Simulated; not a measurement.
# Na2I6Mn2, PBEsol: a self-consistent calculation at fixed positions

Program: an electronic-structure code (development build), plane waves with its own PAW datasets. The cell is a known structure type with other elements put in, then strained and with its atoms displaced. It was generated, and needn't be a real material.

## Input

Lengths are in Å, energies in eV and positions fractional. Keys for the starting density, mixing and convergence are left out.

```yaml
crystal:
  lattice:
    - [7.912863, -0.052913, 0.053076]
    - [-4.002255, 6.877198, 0.033054]
    - [0.045092, 0.05846, 6.729311]
  atoms:
    - { symbol: Na, position: [0.394296, 0.727598, 0.714506] }
    - { symbol: Na, position: [0.683924, 0.343657, 0.227827] }
    - { symbol: I, position: [0.118921, 0.795048, 0.225873] }
    - { symbol: I, position: [0.306652, 0.137037, 0.754502] }
    - { symbol: I, position: [0.210325, 0.308577, 0.244393] }
    - { symbol: I, position: [0.829931, 0.178902, 0.712082] }
    - { symbol: I, position: [0.613734, 0.82073, 0.273445] }
    - { symbol: I, position: [0.811218, 0.669419, 0.733229] }
    - { symbol: Mn, position: [0.998521, 0.987706, 0.001955] }
    - { symbol: Mn, position: [0.005715, 0.997019, 0.438631] }
kpoints:
  mp_grid: { grid: [3, 3, 3], shift: [0.0, 0.5, 0.0] }
magnetization:
  spin_polarized: false
scf:
  occupations: { method: fermi_dirac, width: 0.0302 }
  lower_state_search: "off"
hamiltonian:
  pseudopotentials: { kind: paw }
  xc: pbesol
basis:
  ecutwfc: 420
```

## Result

- Free energy: -55284.0909 eV per cell, -5528.4091 eV per atom (its zero depends on the PAW datasets)
- Energy extrapolated to zero smearing: -55284.0657 eV per cell
- Valence electrons: 150
- k-points at the start of the run: 14
- Spin: not polarised

Electrons near each atom are the smooth valence density's integral over a sphere (radii in Å: Na 1.40, I 1.40, Mn 1.40). The spheres may overlap, only waves up to 11 Å⁻¹ are summed, and the values aren't ionic charges.

| Atom | Electrons |
|---|---|
| Na 1 | 8.07 |
| Na 2 | 8.06 |
| I 3 | 15.11 |
| I 4 | 15.08 |
| I 5 | 15.12 |
| I 6 | 15.05 |
| I 7 | 15.06 |
| I 8 | 15.07 |
| Mn 9 | 14.14 |
| Mn 10 | 14.22 |

Long-wave Fourier components of the smooth valence density, as its integral over the cell times exp(-iG·r), in electrons:

| h k l | d, Å | Re | Im |
|---|---|---|---|
| 1 -1 0 | 6.892 | 36.9 | -4.38 |
| 0 1 0 | 6.849 | 36.4 | 4.82 |
| 1 0 0 | 6.811 | 29.0 | 0.24 |
| 0 0 1 | 6.728 | -3.82 | -5.56 |
| 0 1 1 | 4.842 | 9.03 | 0.81 |
| 1 0 1 | 4.836 | -10.9 | -9.28 |
| 1 -1 1 | 4.822 | 8.80 | -13.9 |
| 1 -1 -1 | 4.807 | -6.16 | -1.99 |
| 0 1 -1 | 4.758 | -9.62 | -2.24 |
| 1 0 -1 | 4.739 | 16.3 | -0.98 |
| 1 -2 0 | 3.978 | 14.9 | 4.65 |
| 2 -1 0 | 3.956 | 12.2 | -24.6 |
| 1 1 0 | 3.932 | 11.3 | -9.20 |
| 2 -2 0 | 3.446 | -8.88 | -8.37 |

This state isn't known to be the ground state.
